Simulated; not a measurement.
# Ca3CSb2, r2SCANh: a self-consistent calculation at fixed positions

Program: an electronic-structure code (development build), plane waves with its own PAW datasets. The cell is a crystal's, with a point defect. It was generated, and needn't be a real material.

## Input

Lengths are in Å, energies in eV and positions fractional. Keys for the starting density, mixing and convergence are left out.

```yaml
crystal:
  lattice:
    - [-0.045219, 4.734337, -0.024505]
    - [4.764188, -0.045219, 0.021199]
    - [2.322449, 2.387371, -8.306745]
  atoms:
    - { symbol: Ca, position: [0.495261, 0.005871, 0.002616] }
    - { symbol: Ca, position: [0.010526, 0.514116, 0.989532] }
    - { symbol: Ca, position: [0.664525, 0.677617, 0.659777] }
    - { symbol: C, position: [0.487284, 0.494209, 0.006529] }
    - { symbol: Sb, position: [0.148981, 0.145606, 0.722378] }
    - { symbol: Sb, position: [0.860947, 0.872088, 0.270595] }
kpoints:
  mp_grid: { grid: [3, 3, 1], shift: [0, 0, 0] }
magnetization:
  spin_polarized: false
scf:
  occupations: { method: fermi_dirac, width: 0.0578 }
hamiltonian:
  pseudopotentials: { kind: paw }
  xc: r2scanh
basis:
  ecutwfc: 500
```

## Result

The hybrid ran on the mesh above. Its free energy and density were then corrected to a 4×4×2 mesh, by adding the change that an r2SCAN run showed between the two meshes.

- Free energy: -18713.8046 eV per cell, -3118.9674 eV per atom (its zero depends on the PAW datasets)
- Valence electrons: 64
- k-points at the start of the run: 5
- Spin: not polarised

Electrons near each atom are the smooth valence density's integral over a sphere (radii in Å: Ca 1.40, C 1.06, Sb 1.40). The spheres may overlap, only waves up to 11 Å⁻¹ are summed, and the values aren't ionic charges.

| Atom | Electrons |
|---|---|
| Ca 1 | 8.61 |
| Ca 2 | 8.63 |
| Ca 3 | 8.31 |
| C 4 | 3.46 |
| Sb 5 | 13.15 |
| Sb 6 | 12.98 |

Long-wave Fourier components of the smooth valence density, as its integral over the cell times exp(-iG·r), in electrons:

| h k l | d, Å | Re | Im |
|---|---|---|---|
| 0 0 1 | 8.305 | 12.8 | 7.78 |
| 0 1 0 | 4.590 | 8.73 | 5.83 |
| 0 1 1 | 4.568 | 8.03 | -6.80 |
| 1 0 1 | 4.564 | 9.34 | -6.75 |
| 1 0 0 | 4.540 | 7.29 | 4.64 |
| 0 0 2 | 4.152 | -6.93 | -6.69 |
| 0 1 -1 | 3.627 | -13.7 | 1.22 |
| 1 0 2 | 3.616 | -13.4 | 0.92 |
| 0 1 2 | 3.595 | -13.8 | -0.24 |
| 1 0 -1 | 3.580 | -14.2 | -0.77 |
| 1 -1 0 | 3.390 | 16.1 | 0.55 |
| 1 1 1 | 3.326 | 15.8 | -0.43 |
| 1 -1 1 | 3.154 | -14.6 | 3.71 |
| 1 -1 -1 | 3.124 | -15.3 | -5.10 |

This state isn't known to be the ground state.
